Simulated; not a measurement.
# B2Os2Pr, PBE: a self-consistent calculation at fixed positions

Program: an electronic-structure code (development build), plane waves with its own PAW datasets. The cell is a known structure type with other elements put in, at an estimated volume. It was generated, and needn't be a real material.

## Input

Lengths are in Å, energies in eV and positions fractional. Keys for the starting density, mixing and convergence are left out.

```yaml
crystal:
  lattice:
    - [0.0, 3.707626, 0.0]
    - [3.707626, 0.0, 0.0]
    - [1.853813, 1.853813, -4.953839]
  atoms:
    - { symbol: B, position: [0.375, 0.375, 0.25] }
    - { symbol: B, position: [0.625, 0.625, 0.75] }
    - { symbol: Os, position: [0.75, 0.25, 0.5] }
    - { symbol: Os, position: [0.25, 0.75, 0.5] }
    - { symbol: Pr, position: [0.0, 0.0, 0.0] }
kpoints:
  mp_grid: { grid: [5, 5, 4], shift: [0.0, 0.0, 0.5] }
magnetization:
  spin_polarized: false
scf:
  occupations: { method: methfessel_paxton, width: 0.0639 }
  lower_state_search: "off"
hamiltonian:
  pseudopotentials: { kind: paw }
  xc: pbe
basis:
  ecutwfc: 420
```

## Result

- Free energy: -30016.2056 eV per cell, -6003.2411 eV per atom (its zero depends on the PAW datasets)
- Energy extrapolated to zero smearing: -30016.2046 eV per cell
- Valence electrons: 51
- k-points at the start of the run: 30
- Spin: not polarised

Electrons near each atom are the smooth valence density's integral over a sphere (radii in Å: B 1.15, Os 1.40, Pr 1.40). The spheres may overlap, only waves up to 11 Å⁻¹ are summed, and the values aren't ionic charges.

| Atom | Electrons |
|---|---|
| B 1 | 3.00 |
| B 2 | 3.00 |
| Os 3 | 15.33 |
| Os 4 | 15.33 |
| Pr 5 | 10.56 |

Long-wave Fourier components of the smooth valence density, as its integral over the cell times exp(-iG·r), in electrons:

| h k l | d, Å | Re | Im |
|---|---|---|---|
| 0 0 1 | 4.954 | -16.4 | 0.00 |
| 0 1 0 | 3.473 | 4.38 | 0.00 |
| 0 1 1 | 3.473 | 4.38 | 0.00 |
| 1 0 0 | 3.473 | 4.38 | 0.00 |
| 1 0 1 | 3.473 | 4.38 | 0.00 |
| 1 1 1 | 2.622 | -8.92 | 0.00 |
| 1 -1 0 | 2.622 | -8.92 | 0.00 |
| 0 0 2 | 2.477 | 16.3 | 0.00 |
| 0 1 2 | 2.466 | 5.28 | 0.00 |
| 0 1 -1 | 2.466 | 5.28 | 0.00 |
| 1 0 2 | 2.466 | 5.28 | 0.00 |
| 1 0 -1 | 2.466 | 5.28 | 0.00 |
| 1 1 0 | 2.317 | 16.5 | 0.00 |
| 1 1 2 | 2.317 | 16.5 | 0.00 |

This state isn't known to be the ground state.
